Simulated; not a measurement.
# Sn3Rh3Er3, BLYP: a self-consistent calculation at fixed positions

Program: an electronic-structure code (development build), plane waves with its own PAW datasets. The cell matches entry 7222607 of the Crystallography Open Database, at 0.977 times its volume per atom.

## Input

Lengths are in Å, energies in eV and positions fractional. Keys for the starting density, mixing and convergence are left out.

```yaml
crystal:
  lattice:
    - [7.474407, 0.0, 0.0]
    - [-3.737204, 6.473027, 0.0]
    - [0.0, 0.0, 3.692653]
  atoms:
    - { symbol: Sn, position: [0.2642, 0.0, 0.5] }
    - { symbol: Sn, position: [0.7358, 0.7358, 0.5] }
    - { symbol: Sn, position: [0.0, 0.2642, 0.5] }
    - { symbol: Rh, position: [0.6667, 0.3333, 0.5] }
    - { symbol: Rh, position: [0.3333, 0.6667, 0.5] }
    - { symbol: Er, position: [0.59722, 0.0, 0.0] }
    - { symbol: Er, position: [0.40278, 0.40278, 0.0] }
    - { symbol: Er, position: [0.0, 0.59722, 0.0] }
    - { symbol: Rh, position: [0.0, 0.0, 0.0] }
kpoints:
  mp_grid: { grid: [3, 3, 5], shift: [0.0, 0.0, 0.5] }
magnetization:
  spin_polarized: false
scf:
  occupations: { method: fermi_dirac }
  lower_state_search: "off"
hamiltonian:
  pseudopotentials: { kind: paw }
  xc: blyp
basis:
  ecutwfc: 420
```

## Result

- Free energy: -73705.2385 eV per cell, -8189.4709 eV per atom (its zero depends on the PAW datasets)
- Energy extrapolated to zero smearing: -73704.4213 eV per cell
- Valence electrons: 159
- k-points at the start of the run: 12
- Spin: not polarised

Electrons near each atom are the smooth valence density's integral over a sphere (radii in Å: Sn 1.40, Rh 1.40, Er 1.40). The spheres may overlap, only waves up to 11 Å⁻¹ are summed, and the values aren't ionic charges.

| Atom | Electrons |
|---|---|
| Sn 1 | 12.51 |
| Sn 2 | 12.51 |
| Sn 3 | 12.51 |
| Rh 4 | 16.39 |
| Rh 5 | 16.39 |
| Er 6 | 20.16 |
| Er 7 | 20.16 |
| Er 8 | 20.16 |
| Rh 9 | 16.51 |

Long-wave Fourier components of the smooth valence density, as its integral over the cell times exp(-iG·r), in electrons:

| h k l | d, Å | Re | Im |
|---|---|---|---|
| 1 -1 0 | 6.473 | -2.60 | 0.00 |
| 1 0 0 | 6.473 | -2.59 | 0.00 |
| 0 1 0 | 6.473 | -2.59 | 0.00 |
| 1 -2 0 | 3.737 | 5.19 | 13.5 |
| 2 -1 0 | 3.737 | 5.19 | -13.5 |
| 1 1 0 | 3.737 | 5.19 | 13.5 |
| 0 0 1 | 3.693 | 7.89 | 0.00 |
| 2 -2 0 | 3.236 | 17.3 | 0.00 |
| 2 0 0 | 3.236 | 17.3 | 0.00 |
| 0 2 0 | 3.236 | 17.3 | 0.00 |
| 1 -1 1 | 3.207 | 6.03 | 0.00 |
| 1 -1 -1 | 3.207 | 6.03 | 0.00 |
| 0 1 1 | 3.207 | 6.02 | 0.00 |
| 0 1 -1 | 3.207 | 6.02 | 0.00 |

This state isn't known to be the ground state.
